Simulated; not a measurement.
# H8Cl2N4ZnBr, r2SCAN: a self-consistent calculation at fixed positions

Program: an electronic-structure code (development build), plane waves with its own PAW datasets. The cell is a crystal's, with a point defect. It was generated, and needn't be a real material.

## Input

Lengths are in Å, energies in eV and positions fractional. Keys for the starting density, mixing and convergence are left out.

```yaml
crystal:
  lattice:
    - [4.779516, 4.209179, -0.006709]
    - [4.790781, -4.221966, 0.006545]
    - [1.17723, 0.005086, -4.233816]
  atoms:
    - { symbol: H, position: [0.322644, 0.997129, 0.471464] }
    - { symbol: H, position: [0.99949, 0.673896, 0.53847] }
    - { symbol: H, position: [0.674054, 0.99694, 0.535121] }
    - { symbol: H, position: [0.995394, 0.32122, 0.465931] }
    - { symbol: Cl, position: [0.289054, 0.288347, 0.00023] }
    - { symbol: Cl, position: [0.710851, 0.719241, 0.003444] }
    - { symbol: "N", position: [0.234645, 0.855629, 0.617943] }
    - { symbol: "N", position: [0.14399, 0.759543, 0.381325] }
    - { symbol: "N", position: [0.759494, 0.144473, 0.377773] }
    - { symbol: "N", position: [0.855996, 0.236838, 0.612875] }
    - { symbol: H, position: [0.384194, 0.733346, 0.668759] }
    - { symbol: H, position: [0.269014, 0.615003, 0.334812] }
    - { symbol: H, position: [0.615522, 0.267055, 0.327112] }
    - { symbol: H, position: [0.735875, 0.384021, 0.665681] }
    - { symbol: Zn, position: [0.00255, 0.000747, 0.999847] }
    - { symbol: Br, position: [0.457044, 0.445717, 0.506437] }
kpoints:
  mp_grid: { grid: [3, 3, 4], shift: [0.0, 0.5, 0.0] }
magnetization:
  spin_polarized: false
scf:
  occupations: { method: fermi_dirac }
  lower_state_search: "off"
hamiltonian:
  pseudopotentials: { kind: paw }
  xc: r2scan
basis:
  ecutwfc: 500
```

## Result

- Free energy: -9951.8359 eV per cell, -621.9897 eV per atom (its zero depends on the PAW datasets)
- Energy extrapolated to zero smearing: -9951.7813 eV per cell
- Valence electrons: 61
- k-points at the start of the run: 19
- Spin: not polarised

Electrons near each atom are the smooth valence density's integral over a sphere (radii in Å: H 0.66, Cl 1.28, N 1.02, Zn 1.40, Br 1.40). The spheres may overlap, only waves up to 11 Å⁻¹ are summed, and the values aren't ionic charges.

| Atom | Electrons |
|---|---|
| H 1 | 0.78 |
| H 2 | 0.75 |
| H 3 | 0.73 |
| H 4 | 0.81 |
| Cl 5 | 6.25 |
| Cl 6 | 6.18 |
| N 7 | 5.11 |
| N 8 | 5.13 |
| N 9 | 5.13 |
| N 10 | 5.14 |
| H 11 | 0.73 |
| H 12 | 0.82 |
| H 13 | 0.85 |
| H 14 | 0.76 |
| Zn 15 | 10.95 |
| Br 16 | 6.49 |

Long-wave Fourier components of the smooth valence density, as its integral over the cell times exp(-iG·r), in electrons:

| h k l | d, Å | Re | Im |
|---|---|---|---|
| 0 1 0 | 6.233 | 8.64 | -1.75 |
| 1 0 0 | 6.212 | 8.26 | -1.54 |
| 1 1 0 | 4.610 | 19.4 | 2.87 |
| 0 0 1 | 4.234 | -0.77 | -0.16 |
| 1 -1 0 | 4.215 | 9.06 | -0.19 |
| 1 0 1 | 3.840 | 7.63 | 0.92 |
| 0 1 1 | 3.835 | 7.61 | 1.33 |
| 1 1 1 | 3.642 | -4.18 | -2.12 |
| 0 1 -1 | 3.243 | 6.08 | 1.18 |
| 1 0 -1 | 3.234 | 5.49 | 0.76 |
| 0 2 0 | 3.116 | -4.82 | 1.98 |
| 2 0 0 | 3.106 | -4.32 | 1.06 |
| 1 -1 1 | 2.992 | 21.4 | 0.48 |
| 1 -1 -1 | 2.983 | 21.0 | 0.04 |

This state isn't known to be the ground state.
